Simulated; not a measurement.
# B6C4Y4Bi4Pb2CdS9, PBEsol: a self-consistent calculation at fixed positions

Program: an electronic-structure code (development build), plane waves with its own PAW datasets. The cell is a stack of two films. It was generated, and needn't be a real material.

## Input

Lengths are in Å, energies in eV and positions fractional. Keys for the starting density, mixing and convergence are left out.

```yaml
crystal:
  lattice:
    - [7.17845, -0.029637, -0.169358]
    - [1.036582, -3.605113, -0.069039]
    - [-0.556419, 0.288749, 22.897444]
  atoms:
    - { symbol: B, position: [0.870311, 0.507843, 0.113364] }
    - { symbol: B, position: [0.889552, 0.517677, 0.263342] }
    - { symbol: C, position: [0.673175, 0.630825, 0.110601] }
    - { symbol: C, position: [0.659982, 0.648356, 0.25336] }
    - { symbol: C, position: [0.089962, 0.430031, 0.109945] }
    - { symbol: C, position: [0.108008, 0.42405, 0.259775] }
    - { symbol: B, position: [0.447324, 0.735971, 0.110246] }
    - { symbol: B, position: [0.442183, 0.740921, 0.263798] }
    - { symbol: B, position: [0.299902, 0.336291, 0.111478] }
    - { symbol: B, position: [0.310719, 0.291614, 0.258957] }
    - { symbol: "Y", position: [0.145878, 0.874423, 0.030633] }
    - { symbol: "Y", position: [0.165418, 0.88354, 0.187687] }
    - { symbol: "Y", position: [0.596897, 0.173642, 0.032436] }
    - { symbol: "Y", position: [0.609977, 0.170999, 0.188435] }
    - { symbol: Bi, position: [0.725209, 0.560783, 0.657347] }
    - { symbol: Bi, position: [0.832376, 0.995803, 0.833959] }
    - { symbol: Bi, position: [0.803538, 0.990433, 0.445573] }
    - { symbol: Bi, position: [0.356043, 0.722386, 0.357951] }
    - { symbol: Pb, position: [0.245536, 0.281874, 0.524561] }
    - { symbol: Pb, position: [0.297028, 0.268296, 0.966148] }
    - { symbol: Cd, position: [0.277387, 0.264889, 0.748723] }
    - { symbol: S, position: [0.56387, 0.623812, 0.771701] }
    - { symbol: S, position: [0.992908, 0.88598, 0.717214] }
    - { symbol: S, position: [0.443797, 0.175699, 0.640237] }
    - { symbol: S, position: [0.109537, 0.311874, 0.847421] }
    - { symbol: S, position: [0.06375, 0.366705, 0.399763] }
    - { symbol: S, position: [0.551843, 0.635186, 0.48197] }
    - { symbol: S, position: [0.6267, 0.046531, 0.322257] }
    - { symbol: S, position: [0.004541, 0.895664, 0.56142] }
    - { symbol: S, position: [0.559902, 0.598811, 0.933618] }
kpoints:
  mp_grid: { grid: [3, 5, 1], shift: [0.5, 0.0, 0.5] }
magnetization:
  spin_polarized: false
scf:
  occupations: { method: gaussian, width: 0.1034 }
  lower_state_search: "off"
hamiltonian:
  pseudopotentials: { kind: paw }
  xc: pbesol
basis:
  ecutwfc: 420
```

## Result

- Free energy: -105709.4519 eV per cell, -3523.6484 eV per atom (its zero depends on the PAW datasets)
- Energy extrapolated to zero smearing: -105709.4156 eV per cell
- Valence electrons: 240
- k-points at the start of the run: 8
- Spin: not polarised

Electrons near each atom are the smooth valence density's integral over a sphere (radii in Å: B 1.15, C 1.06, Y 1.40, Bi 1.40, Pb 1.40, Cd 1.40, S 1.32). The spheres may overlap, only waves up to 11 Å⁻¹ are summed, and the values aren't ionic charges.

| Atom | Electrons |
|---|---|
| B 1 | 3.64 |
| B 2 | 3.12 |
| C 3 | 4.29 |
| C 4 | 4.09 |
| C 5 | 4.19 |
| C 6 | 4.20 |
| B 7 | 3.03 |
| B 8 | 3.24 |
| B 9 | 3.23 |
| B 10 | 3.35 |
| Y 11 | 9.17 |
| Y 12 | 9.04 |
| Y 13 | 9.10 |
| Y 14 | 9.04 |
| Bi 15 | 12.62 |
| Bi 16 | 12.64 |
| Bi 17 | 12.68 |
| Bi 18 | 12.79 |
| Pb 19 | 11.96 |
| Pb 20 | 12.43 |
| Cd 21 | 18.62 |
| S 22 | 5.19 |
| S 23 | 5.18 |
| S 24 | 5.22 |
| S 25 | 5.27 |
| S 26 | 5.21 |
| S 27 | 5.23 |
| S 28 | 5.28 |
| S 29 | 5.20 |
| S 30 | 5.20 |

Long-wave Fourier components of the smooth valence density, as its integral over the cell times exp(-iG·r), in electrons:

| h k l | d, Å | Re | Im |
|---|---|---|---|
| 0 0 1 | 22.873 | 2.97 | -2.08 |
| 0 0 2 | 11.436 | -10.2 | -2.86 |
| 0 0 3 | 7.624 | -0.79 | -23.0 |
| 1 0 0 | 6.887 | -14.5 | -18.9 |
| 1 0 -1 | 6.667 | -2.69 | -17.7 |
| 1 0 1 | 6.524 | -5.93 | -0.02 |
| 1 0 -2 | 6.004 | 1.10 | -5.30 |
| 1 0 2 | 5.800 | 2.99 | -0.96 |
| 0 0 4 | 5.718 | 22.1 | 4.57 |
| 1 0 -3 | 5.213 | -19.6 | -6.23 |
| 1 0 3 | 5.014 | -23.7 | -12.6 |
| 0 0 5 | 4.574 | 8.39 | 2.60 |
| 1 0 -4 | 4.486 | 4.32 | -22.6 |
| 1 0 4 | 4.317 | -15.4 | -34.1 |

This state isn't known to be the ground state.
